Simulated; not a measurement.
# FeRbF3, B3LYP: a self-consistent calculation at fixed positions

Program: an electronic-structure code (development build), plane waves with its own PAW datasets. The cell is a known structure type with other elements put in, at an estimated volume. It was generated, and needn't be a real material.

## Input

Lengths are in Å, energies in eV and positions fractional. Keys for the starting density, mixing and convergence are left out.

```yaml
crystal:
  lattice:
    - [4.180287, 0.0, 0.0]
    - [0.0, 4.180287, 0.0]
    - [0.0, 0.0, 4.180287]
  atoms:
    - { symbol: Fe, position: [0.0, 0.0, 0.0] }
    - { symbol: Rb, position: [0.5, 0.5, 0.5] }
    - { symbol: F, position: [0.5, 0.0, 0.0] }
    - { symbol: F, position: [0.0, 0.5, 0.0] }
    - { symbol: F, position: [0.0, 0.0, 0.5] }
kpoints:
  mp_grid: { grid: [3, 3, 3], shift: [0, 0, 0] }
magnetization:
  spin_polarized: false
scf:
  occupations: { method: fermi_dirac, width: 0.0931 }
hamiltonian:
  pseudopotentials: { kind: paw }
  xc: b3lyp
basis:
  ecutwfc: 420
```

## Result

The hybrid ran on the mesh above. Its free energy and density were then corrected to a 4×4×4 mesh, by adding the change that a BLYP run showed between the two meshes.

- Free energy: -10201.0917 eV per cell, -2040.2183 eV per atom (its zero depends on the PAW datasets)
- Valence electrons: 46
- k-points at the start of the run: 4
- Spin: not polarised

Electrons near each atom are the smooth valence density's integral over a sphere (radii in Å: Fe 1.40, Rb 1.40, F 0.96). The spheres may overlap, only waves up to 11 Å⁻¹ are summed, and the values aren't ionic charges.

| Atom | Electrons |
|---|---|
| Fe 1 | 15.33 |
| Rb 2 | 7.47 |
| F 3 | 6.73 |
| F 4 | 6.73 |
| F 5 | 6.73 |

Long-wave Fourier components of the smooth valence density, as its integral over the cell times exp(-iG·r), in electrons:

| h k l | d, Å | Re | Im |
|---|---|---|---|
| 0 0 1 | 4.180 | 13.5 | 0.00 |
| 0 1 0 | 4.180 | 13.5 | 0.00 |
| 1 0 0 | 4.180 | 13.5 | 0.00 |
| 0 1 1 | 2.956 | 9.82 | 0.00 |
| 0 1 -1 | 2.956 | 9.82 | 0.00 |
| 1 0 1 | 2.956 | 9.82 | 0.00 |
| 1 0 -1 | 2.956 | 9.82 | 0.00 |
| 1 1 0 | 2.956 | 9.82 | 0.00 |
| 1 -1 0 | 2.956 | 9.82 | 0.00 |
| 1 1 1 | 2.413 | -7.39 | 0.00 |
| 1 1 -1 | 2.413 | -7.39 | 0.00 |
| 1 -1 1 | 2.413 | -7.39 | 0.00 |
| 1 -1 -1 | 2.413 | -7.39 | 0.00 |
| 0 0 2 | 2.090 | 23.4 | 0.00 |

This state isn't known to be the ground state.
